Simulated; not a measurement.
# O8Li6V2, PBE: a self-consistent calculation at fixed positions

Program: an electronic-structure code (development build), plane waves with its own PAW datasets. The cell is strained, with displaced atoms. It was generated, and needn't be a real material.

## Input

Lengths are in Å, energies in eV and positions fractional. Keys for the starting density, mixing and convergence are left out.

```yaml
crystal:
  lattice:
    - [6.366737, -0.114692, -0.065669]
    - [-0.098739, 5.538599, 0.021526]
    - [-0.051353, 0.019553, 5.033678]
  atoms:
    - { symbol: O, position: [0.50055, 0.180258, 0.848198] }
    - { symbol: O, position: [0.999017, 0.827155, 0.352629] }
    - { symbol: O, position: [0.229666, 0.68412, 0.88535] }
    - { symbol: O, position: [0.274393, 0.32065, 0.3886] }
    - { symbol: O, position: [0.781596, 0.684889, 0.884243] }
    - { symbol: O, position: [0.720645, 0.317245, 0.389249] }
    - { symbol: Li, position: [0.50129, 0.822646, 0.987896] }
    - { symbol: Li, position: [0.996048, 0.171303, 0.480382] }
    - { symbol: V, position: [0.006003, 0.833113, 0.992874] }
    - { symbol: V, position: [0.493124, 0.167432, 0.504206] }
    - { symbol: O, position: [0.997185, 0.124977, 0.895219] }
    - { symbol: O, position: [0.501686, 0.872966, 0.404762] }
    - { symbol: Li, position: [0.247056, 0.329998, 0.994115] }
    - { symbol: Li, position: [0.257267, 0.666173, 0.490315] }
    - { symbol: Li, position: [0.754859, 0.331332, 0.992592] }
    - { symbol: Li, position: [0.753395, 0.668381, 0.49249] }
kpoints:
  mp_grid: { grid: [3, 3, 4], shift: [0.0, 0.5, 0.5] }
magnetization:
  spin_polarized: false
scf:
  occupations: { method: fermi_dirac }
  lower_state_search: "off"
hamiltonian:
  pseudopotentials: { kind: paw }
  xc: pbe
basis:
  ecutwfc: 420
```

## Result

- Free energy: -11610.6711 eV per cell, -725.6669 eV per atom (its zero depends on the PAW datasets)
- Energy extrapolated to zero smearing: -11610.6711 eV per cell
- Valence electrons: 92
- k-points at the start of the run: 18
- Spin: not polarised

Electrons near each atom are the smooth valence density's integral over a sphere (radii in Å: O 0.95, Li 1.40, V 1.40). The spheres may overlap, only waves up to 11 Å⁻¹ are summed, and the values aren't ionic charges.

| Atom | Electrons |
|---|---|
| O 1 | 5.72 |
| O 2 | 5.68 |
| O 3 | 5.71 |
| O 4 | 5.72 |
| O 5 | 5.74 |
| O 6 | 5.71 |
| Li 7 | 3.24 |
| Li 8 | 3.30 |
| V 9 | 14.48 |
| V 10 | 14.54 |
| O 11 | 5.75 |
| O 12 | 5.73 |
| Li 13 | 3.41 |
| Li 14 | 3.48 |
| Li 15 | 3.42 |
| Li 16 | 3.51 |

Long-wave Fourier components of the smooth valence density, as its integral over the cell times exp(-iG·r), in electrons:

| h k l | d, Å | Re | Im |
|---|---|---|---|
| 1 0 0 | 6.363 | 0.00 | -0.72 |
| 0 1 0 | 5.536 | 12.0 | 0.04 |
| 0 0 1 | 5.033 | -0.56 | 1.13 |
| 1 -1 0 | 4.252 | 0.35 | -18.4 |
| 1 1 0 | 4.104 | 0.47 | 18.0 |
| 1 0 -1 | 3.987 | 20.0 | 0.28 |
| 1 0 1 | 3.909 | 19.7 | -0.37 |
| 0 1 1 | 3.737 | -0.69 | 15.8 |
| 0 1 -1 | 3.711 | 0.62 | 14.9 |
| 1 -1 -1 | 3.279 | 7.28 | 0.56 |
| 1 -1 1 | 3.218 | 8.57 | -0.58 |
| 1 1 -1 | 3.193 | 9.72 | 0.30 |
| 2 0 0 | 3.181 | 14.0 | 0.91 |
| 1 1 1 | 3.169 | 8.62 | -0.45 |

This state isn't known to be the ground state.
